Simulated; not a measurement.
# Cs2Gd2Mn2Se6, BLYP: a self-consistent calculation at fixed positions

Program: an electronic-structure code (development build), plane waves with its own PAW datasets. The cell is strained, with displaced atoms. It was generated, and needn't be a real material.

## Input

Lengths are in Å, energies in eV and positions fractional. Keys for the starting density, mixing and convergence are left out.

```yaml
crystal:
  lattice:
    - [4.093878, 0.049284, -0.023237]
    - [1.955242, -7.625694, 0.028218]
    - [0.061106, 0.056303, -10.738683]
  atoms:
    - { symbol: Cs, position: [0.761234, 0.508167, 0.748837] }
    - { symbol: Cs, position: [0.271779, 0.483468, 0.239572] }
    - { symbol: Gd, position: [0.999776, 0.997903, 0.006262] }
    - { symbol: Gd, position: [0.01579, 0.984696, 0.502556] }
    - { symbol: Mn, position: [0.498504, 0.078769, 0.741342] }
    - { symbol: Mn, position: [0.57325, 0.919717, 0.241643] }
    - { symbol: Se, position: [0.375896, 0.250653, 0.941145] }
    - { symbol: Se, position: [0.60647, 0.749664, 0.446495] }
    - { symbol: Se, position: [0.630178, 0.753118, 0.070327] }
    - { symbol: Se, position: [0.409447, 0.236189, 0.568555] }
    - { symbol: Se, position: [0.066343, 0.889398, 0.754175] }
    - { symbol: Se, position: [0.938829, 0.108802, 0.261883] }
kpoints:
  mp_grid: { grid: [5, 3, 2], shift: [0.0, 0.5, 0.0] }
magnetization:
  spin_polarized: false
scf:
  occupations: { method: fermi_dirac, width: 0.0624 }
  lower_state_search: "off"
hamiltonian:
  pseudopotentials: { kind: paw }
  xc: blyp
basis:
  ecutwfc: 420
```

## Result

- Free energy: -70777.6827 eV per cell, -5898.1402 eV per atom (its zero depends on the PAW datasets)
- Energy extrapolated to zero smearing: -70777.5311 eV per cell
- Valence electrons: 180
- k-points at the start of the run: 16
- Spin: not polarised

Electrons near each atom are the smooth valence density's integral over a sphere (radii in Å: Cs 1.40, Gd 1.40, Mn 1.40, Se 1.40). The spheres may overlap, only waves up to 11 Å⁻¹ are summed, and the values aren't ionic charges.

| Atom | Electrons |
|---|---|
| Cs 1 | 6.70 |
| Cs 2 | 6.71 |
| Gd 3 | 15.88 |
| Gd 4 | 15.93 |
| Mn 5 | 14.58 |
| Mn 6 | 14.57 |
| Se 7 | 15.08 |
| Se 8 | 15.10 |
| Se 9 | 15.23 |
| Se 10 | 15.21 |
| Se 11 | 15.15 |
| Se 12 | 15.18 |

Long-wave Fourier components of the smooth valence density, as its integral over the cell times exp(-iG·r), in electrons:

| h k l | d, Å | Re | Im |
|---|---|---|---|
| 0 0 1 | 10.738 | -0.57 | -0.01 |
| 0 1 0 | 7.648 | 66.9 | 1.68 |
| 0 1 -1 | 6.260 | -17.7 | -0.71 |
| 0 1 1 | 6.200 | 14.0 | -0.78 |
| 0 0 2 | 5.369 | 2.70 | -5.79 |
| 0 1 -2 | 4.416 | -5.54 | 4.03 |
| 0 1 2 | 4.373 | -2.25 | -0.38 |
| 1 0 0 | 3.978 | -12.5 | 5.02 |
| 1 1 0 | 3.930 | -7.04 | 5.64 |
| 0 2 0 | 3.824 | 1.20 | 1.75 |
| 1 0 1 | 3.746 | 21.0 | -1.87 |
| 1 0 -1 | 3.714 | -16.4 | 1.04 |
| 1 1 1 | 3.700 | -21.3 | 2.27 |
| 1 1 -1 | 3.681 | 15.5 | 0.92 |

This state isn't known to be the ground state.
